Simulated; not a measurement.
# Pt2DySi2, RPBE: a self-consistent calculation at fixed positions

Program: an electronic-structure code (development build), plane waves with its own PAW datasets. The cell is a slab in vacuum. It was generated, and needn't be a real material.

## Input

Lengths are in Å, energies in eV and positions fractional. Keys for the starting density, mixing and convergence are left out.

```yaml
crystal:
  lattice:
    - [5.444445, 0.0, 0.0]
    - [-1.462312, 3.722278, 0.0]
    - [0.0, 0.0, 12.715833]
  atoms:
    - { symbol: Pt, position: [0.414685, 0.199184, 0.073772] }
    - { symbol: Pt, position: [0.293513, 0.644334, 0.205917] }
    - { symbol: Dy, position: [0.867467, 0.941551, 0.149843] }
    - { symbol: Si, position: [0.205393, 0.623539, 0.035195] }
    - { symbol: Si, position: [0.490439, 0.229981, 0.247488] }
kpoints:
  mp_grid: { grid: [4, 5, 1], shift: [0.0, 0.5, 0.0] }
magnetization:
  spin_polarized: false
scf:
  occupations: { method: fermi_dirac, width: 0.0238 }
  lower_state_search: "off"
hamiltonian:
  pseudopotentials: { kind: paw }
  xc: rpbe
basis:
  ecutwfc: 420
```

## Result

- Free energy: -36964.5693 eV per cell, -7392.9139 eV per atom (its zero depends on the PAW datasets)
- Energy extrapolated to zero smearing: -36964.5461 eV per cell
- Valence electrons: 64
- k-points at the start of the run: 11
- Spin: not polarised

Electrons near each atom are the smooth valence density's integral over a sphere (radii in Å: Pt 1.40, Dy 1.40, Si 1.40). The spheres may overlap, only waves up to 11 Å⁻¹ are summed, and the values aren't ionic charges.

| Atom | Electrons |
|---|---|
| Pt 1 | 17.43 |
| Pt 2 | 17.49 |
| Dy 3 | 17.93 |
| Si 4 | 3.96 |
| Si 5 | 3.95 |

Long-wave Fourier components of the smooth valence density, as its integral over the cell times exp(-iG·r), in electrons:

| h k l | d, Å | Re | Im |
|---|---|---|---|
| 0 0 1 | 12.716 | 35.4 | -44.7 |
| 0 0 2 | 6.358 | -9.69 | -39.3 |
| 1 0 0 | 5.067 | -7.59 | -12.4 |
| 1 0 1 | 4.707 | -13.0 | -2.86 |
| 1 0 -1 | 4.707 | 2.55 | -8.53 |
| 0 0 3 | 4.239 | -21.0 | -8.34 |
| 1 0 2 | 3.963 | -6.96 | 3.16 |
| 1 0 -2 | 3.963 | -1.93 | 0.53 |
| 0 1 0 | 3.722 | 8.54 | 2.57 |
| 1 -1 0 | 3.718 | 6.34 | 3.38 |
| 0 1 1 | 3.572 | 15.0 | -8.82 |
| 0 1 -1 | 3.572 | 1.15 | 0.99 |
| 1 -1 1 | 3.568 | 14.3 | -7.52 |
| 1 -1 -1 | 3.568 | -1.50 | 0.03 |

This state isn't known to be the ground state.
